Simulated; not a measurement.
# Sr2RuO4PdCl4Tl2, PBE: a self-consistent calculation at fixed positions

Program: an electronic-structure code (development build), plane waves with its own PAW datasets. The cell is a stack of two films. It was generated, and needn't be a real material.

## Input

Lengths are in Å, energies in eV and positions fractional. Keys for the starting density, mixing and convergence are left out.

```yaml
crystal:
  lattice:
    - [8.051823, -0.094334, -0.055006]
    - [0.378199, 4.08337, 0.018521]
    - [-0.07055, 0.054573, 10.45668]
  atoms:
    - { symbol: Sr, position: [0.980635, 0.044535, 0.235299] }
    - { symbol: Sr, position: [0.599543, 0.729911, 0.184945] }
    - { symbol: Ru, position: [0.287736, 0.390518, 0.209292] }
    - { symbol: O, position: [0.290303, 0.871443, 0.216934] }
    - { symbol: O, position: [0.445781, 0.310006, 0.075696] }
    - { symbol: O, position: [0.785439, 0.121711, 0.062368] }
    - { symbol: O, position: [0.123266, 0.477038, 0.068994] }
    - { symbol: Pd, position: [0.269915, 0.660042, 0.725429] }
    - { symbol: Cl, position: [0.488231, 0.644793, 0.87197] }
    - { symbol: Cl, position: [0.503178, 0.63621, 0.566696] }
    - { symbol: Cl, position: [0.024965, 0.624299, 0.571083] }
    - { symbol: Cl, position: [0.03471, 0.640939, 0.881499] }
    - { symbol: Tl, position: [0.762825, 0.125317, 0.730229] }
    - { symbol: Tl, position: [0.27596, 0.13065, 0.394728] }
kpoints:
  mp_grid: { grid: [3, 5, 2], shift: [0.0, 0.5, 0.0] }
magnetization:
  spin_polarized: false
scf:
  occupations: { method: methfessel_paxton, width: 0.0502 }
  lower_state_search: "off"
hamiltonian:
  pseudopotentials: { kind: paw }
  xc: pbe
basis:
  ecutwfc: 420
```

## Result

- Free energy: -49412.0908 eV per cell, -3529.4351 eV per atom (its zero depends on the PAW datasets)
- Energy extrapolated to zero smearing: -49412.0909 eV per cell
- Valence electrons: 132
- k-points at the start of the run: 16
- Spin: not polarised

Electrons near each atom are the smooth valence density's integral over a sphere (radii in Å: Sr 1.40, Ru 1.40, O 0.95, Pd 1.40, Cl 1.28, Tl 1.40). The spheres may overlap, only waves up to 11 Å⁻¹ are summed, and the values aren't ionic charges.

| Atom | Electrons |
|---|---|
| Sr 1 | 8.15 |
| Sr 2 | 8.06 |
| Ru 3 | 15.88 |
| O 4 | 5.72 |
| O 5 | 5.49 |
| O 6 | 5.41 |
| O 7 | 5.44 |
| Pd 8 | 17.06 |
| Cl 9 | 6.16 |
| Cl 10 | 6.14 |
| Cl 11 | 6.14 |
| Cl 12 | 6.06 |
| Tl 13 | 11.09 |
| Tl 14 | 11.66 |

Long-wave Fourier components of the smooth valence density, as its integral over the cell times exp(-iG·r), in electrons:

| h k l | d, Å | Re | Im |
|---|---|---|---|
| 0 0 1 | 10.456 | 9.51 | -8.70 |
| 1 0 0 | 8.026 | -6.64 | -33.5 |
| 1 0 -1 | 6.411 | 13.0 | 3.92 |
| 1 0 1 | 6.322 | -14.9 | 9.19 |
| 0 0 2 | 5.228 | -32.2 | -22.9 |
| 1 0 -2 | 4.410 | -0.28 | 10.6 |
| 1 0 2 | 4.352 | 5.02 | 17.5 |
| 0 1 0 | 4.087 | -11.1 | 4.68 |
| 2 0 0 | 4.013 | -19.8 | 8.54 |
| 0 1 1 | 3.820 | -26.8 | -13.8 |
| 0 1 -1 | 3.794 | 14.1 | 5.44 |
| 1 1 0 | 3.767 | 13.9 | 17.9 |
| 2 0 -1 | 3.764 | 2.05 | -2.30 |
| 2 0 1 | 3.728 | 6.66 | -2.03 |

This state isn't known to be the ground state.
